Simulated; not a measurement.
# O8Mg2Na4Si2, PBE: a self-consistent calculation at fixed positions

Program: an electronic-structure code (development build), plane waves with its own PAW datasets. The cell is disordered. It was generated, and needn't be a real material.

## Input

Lengths are in Å, energies in eV and positions fractional. Keys for the starting density, mixing and convergence are left out.

```yaml
crystal:
  lattice:
    - [5.584849, -0.590532, 0.045511]
    - [0.041504, 6.256069, 0.418105]
    - [0.388163, -0.09132, 6.089602]
  atoms:
    - { symbol: O, position: [0.696702, 0.145816, 0.232873] }
    - { symbol: O, position: [0.217293, 0.59125, 0.802775] }
    - { symbol: O, position: [0.257101, 0.488048, 0.039113] }
    - { symbol: O, position: [0.969104, 0.950987, 0.665476] }
    - { symbol: Mg, position: [0.562716, 0.39112, 0.012692] }
    - { symbol: Mg, position: [0.937504, 0.444007, 0.176149] }
    - { symbol: O, position: [0.384432, 0.324078, 0.725461] }
    - { symbol: O, position: [0.717156, 0.688462, 0.28329] }
    - { symbol: O, position: [0.252927, 0.501097, 0.558703] }
    - { symbol: O, position: [0.968453, 0.714368, 0.826213] }
    - { symbol: Na, position: [0.298234, 0.189723, 0.3896] }
    - { symbol: Na, position: [0.607864, 0.713809, 0.656827] }
    - { symbol: Na, position: [0.301813, 0.756722, 0.273901] }
    - { symbol: Na, position: [0.872131, 0.31149, 0.661196] }
    - { symbol: Si, position: [0.164278, 0.169652, 0.978153] }
    - { symbol: Si, position: [0.519016, 0.004839, 0.941592] }
kpoints:
  mp_grid: { grid: [3, 3, 3], shift: [0.5, 0.0, 0.5] }
magnetization:
  spin_polarized: false
scf:
  occupations: { method: fermi_dirac }
  lower_state_search: "off"
hamiltonian:
  pseudopotentials: { kind: paw }
  xc: pbe
basis:
  ecutwfc: 420
```

## Result

- Free energy: -15586.8647 eV per cell, -974.1790 eV per atom (its zero depends on the PAW datasets)
- Energy extrapolated to zero smearing: -15586.7959 eV per cell
- Valence electrons: 112
- k-points at the start of the run: 14
- Spin: not polarised

Electrons near each atom are the smooth valence density's integral over a sphere (radii in Å: O 0.95, Mg 1.40, Na 1.40, Si 1.40). The spheres may overlap, only waves up to 11 Å⁻¹ are summed, and the values aren't ionic charges.

| Atom | Electrons |
|---|---|
| O 1 | 5.49 |
| O 2 | 5.52 |
| O 3 | 5.80 |
| O 4 | 5.39 |
| Mg 5 | 9.71 |
| Mg 6 | 9.48 |
| O 7 | 5.57 |
| O 8 | 5.46 |
| O 9 | 5.56 |
| O 10 | 5.39 |
| Na 11 | 8.46 |
| Na 12 | 8.50 |
| Na 13 | 8.46 |
| Na 14 | 8.40 |
| Si 15 | 3.46 |
| Si 16 | 3.15 |

Long-wave Fourier components of the smooth valence density, as the integral over the cell of the density times exp(-iG·r), in electrons:

| h k l | d, Å | Re | Im |
|---|---|---|---|
| 0 1 0 | 6.229 | -25.3 | -4.77 |
| 0 0 1 | 6.076 | 2.44 | 3.03 |
| 1 0 0 | 5.572 | -2.58 | -6.56 |
| 0 1 1 | 4.485 | -12.9 | -5.80 |
| 1 -1 0 | 4.381 | 0.73 | 4.64 |
| 1 0 1 | 4.277 | -1.75 | 7.61 |
| 0 1 -1 | 4.225 | -6.88 | -0.78 |
| 1 1 0 | 3.957 | -0.35 | 7.16 |
| 1 0 -1 | 3.955 | -1.73 | -3.25 |
| 1 -1 1 | 3.587 | -12.2 | 6.10 |
| 1 -1 -1 | 3.521 | -3.66 | -20.6 |
| 1 1 1 | 3.468 | -4.15 | 14.2 |
| 1 1 -1 | 3.183 | 15.3 | 3.79 |
| 0 2 0 | 3.115 | -12.0 | 1.48 |

This state isn't known to be the ground state.
